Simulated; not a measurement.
# Cd6Tm2, PBE: a self-consistent calculation at fixed positions

Program: an electronic-structure code (development build), plane waves with its own PAW datasets. The cell matches entry 1524116 of the Crystallography Open Database, at 1.028 times its volume per atom.

## Input

Lengths are in Å, energies in eV and positions fractional. Keys for the starting density, mixing and convergence are left out.

```yaml
crystal:
  lattice:
    - [3.58464642, 5.35804463, 0.0]
    - [3.58464642, -5.35804463, 0.0]
    - [0.0, 0.0, -4.8397521]
  atoms:
    - { symbol: Cd, position: [0.8249, 0.1751, 0.75] }
    - { symbol: Cd, position: [0.1751, 0.8249, 0.25] }
    - { symbol: Cd, position: [0.3079, 0.1179, 0.75] }
    - { symbol: Cd, position: [0.6921, 0.8821, 0.25] }
    - { symbol: Cd, position: [0.1179, 0.3079, 0.25] }
    - { symbol: Cd, position: [0.8821, 0.6921, 0.75] }
    - { symbol: Tm, position: [0.3679, 0.6321, 0.75], spin: 2.0 }
    - { symbol: Tm, position: [0.6321, 0.3679, 0.25], spin: -2.0 }
kpoints:
  mp_grid: { grid: [3, 3, 4], shift: [0.0, 0.0, 0.5] }
magnetization:
  spin_polarized: true
scf:
  occupations: { method: cold, width: 0.0524 }
hamiltonian:
  pseudopotentials: { kind: paw }
  xc: pbe
basis:
  ecutwfc: 420
```

## Result

- Free energy: -75351.8462 eV per cell, -9418.9808 eV per atom (its zero depends on the PAW datasets)
- Energy extrapolated to zero smearing: -75351.8461 eV per cell
- Valence electrons: 166
- k-points at the start of the run: 18 (the crystal's symmetry wasn't imposed)
- Spin: collinear
- Total spin moment of the cell: about 0.0 μB

Electrons near each atom are the smooth valence density's integral over a sphere (radii in Å: Cd 1.40, Tm 1.40). The spheres may overlap, only waves up to 11 Å⁻¹ are summed, and the values aren't ionic charges. The spin moments are the program's own, from other spheres that don't overlap.

| Atom | Electrons | Spin moment, μB |
|---|---|---|
| Cd 1 | 18.79 | 0.00 |
| Cd 2 | 18.79 | 0.00 |
| Cd 3 | 18.80 | 0.00 |
| Cd 4 | 18.80 | 0.00 |
| Cd 5 | 18.80 | 0.00 |
| Cd 6 | 18.80 | 0.00 |
| Tm 7 | 20.82 | 1.32 |
| Tm 8 | 20.82 | -1.32 |

Long-wave Fourier components of the smooth valence density, as its integral over the cell times exp(-iG·r), in electrons:

| h k l | d, Å | Re | Im |
|---|---|---|---|
| 0 1 0 | 5.959 | 2.25 | 0.00 |
| 1 0 0 | 5.959 | 2.25 | 0.00 |
| 1 -1 0 | 5.358 | 1.57 | 0.00 |
| 0 1 1 | 3.757 | -6.61 | 0.00 |
| 0 1 -1 | 3.757 | 6.61 | 0.00 |
| 1 0 1 | 3.757 | 6.61 | 0.00 |
| 1 0 -1 | 3.757 | -6.62 | 0.00 |
| 1 -1 1 | 3.591 | -2.78 | 0.00 |
| 1 -1 -1 | 3.591 | 2.78 | 0.00 |
| 1 1 0 | 3.585 | 10.9 | 0.00 |
| 1 -2 0 | 3.197 | -4.70 | 0.00 |
| 2 -1 0 | 3.197 | -4.71 | 0.00 |
| 0 2 0 | 2.979 | -36.2 | 0.00 |
| 2 0 0 | 2.979 | -36.2 | 0.00 |

A later search on this cell and these settings reached a state 1.6 meV per atom lower, so the state above isn't the ground state. An open f shell has many self-consistent states, and a run often ends in a higher one.
